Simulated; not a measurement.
# F2S2Ho2, a composed functional: a self-consistent calculation at fixed positions

Program: an electronic-structure code (development build), plane waves with its own PAW datasets. The cell is disordered. It was generated, and needn't be a real material.

## Input

Lengths are in Å, energies in eV and positions fractional. Keys for the starting density, mixing and convergence are left out.

```yaml
crystal:
  lattice:
    - [4.987291, -0.050028, 1.159996]
    - [-0.174435, 4.371189, 0.248201]
    - [-0.290286, -1.211107, 4.453152]
  atoms:
    - { symbol: F, position: [0.533122, 0.060418, 0.150231] }
    - { symbol: F, position: [0.743846, 0.221375, 0.375616] }
    - { symbol: S, position: [0.203305, 0.683765, 0.14047] }
    - { symbol: S, position: [0.132834, 0.221988, 0.274276] }
    - { symbol: Ho, position: [0.727835, 0.530502, 0.969902] }
    - { symbol: Ho, position: [0.37613, 0.956121, 0.658107] }
kpoints:
  mp_grid: { grid: [4, 4, 4], shift: [0.0, 0.5, 0.5] }
magnetization:
  spin_polarized: false
scf:
  occupations: { method: fermi_dirac }
  lower_state_search: standard
hamiltonian:
  pseudopotentials: { kind: paw }
  xc: { exchange: r2scan, correlation: pbesol }
basis:
  ecutwfc: 500
```

## Result

- Free energy: -26117.3482 eV per cell, -4352.8914 eV per atom (its zero depends on the PAW datasets)
- Energy extrapolated to zero smearing: -26116.9807 eV per cell
- Valence electrons: 68
- k-points at the start of the run: 32
- Spin: not polarised

Electrons near each atom are the smooth valence density's integral over a sphere (radii in Å: F 0.96, S 1.32, Ho 1.40). The spheres may overlap, only waves up to 11 Å⁻¹ are summed, and the values aren't ionic charges.

| Atom | Electrons |
|---|---|
| F 1 | 6.88 |
| F 2 | 6.83 |
| S 3 | 5.68 |
| S 4 | 5.57 |
| Ho 5 | 18.94 |
| Ho 6 | 19.01 |

Long-wave Fourier components of the smooth valence density, as its integral over the cell times exp(-iG·r), in electrons:

| h k l | d, Å | Re | Im |
|---|---|---|---|
| 1 0 0 | 5.055 | -17.1 | 5.06 |
| 0 0 1 | 4.471 | 8.55 | 0.34 |
| 0 1 0 | 4.289 | 5.66 | -1.03 |
| 1 0 1 | 3.642 | 7.11 | 7.77 |
| 0 1 -1 | 3.463 | -10.1 | 1.23 |
| 1 -1 0 | 3.276 | -19.6 | -18.8 |
| 1 1 0 | 3.265 | -6.52 | -22.8 |
| 1 0 -1 | 3.117 | -5.69 | 20.8 |
| 1 -1 1 | 3.037 | 18.9 | -11.3 |
| 0 1 1 | 2.824 | -27.2 | 8.73 |
| 1 1 -1 | 2.706 | -16.2 | 1.02 |
| 1 1 1 | 2.573 | 11.5 | -9.52 |
| 2 0 0 | 2.527 | -13.4 | 3.54 |
| 1 -1 -1 | 2.370 | 1.13 | -7.79 |

This state isn't known to be the ground state.
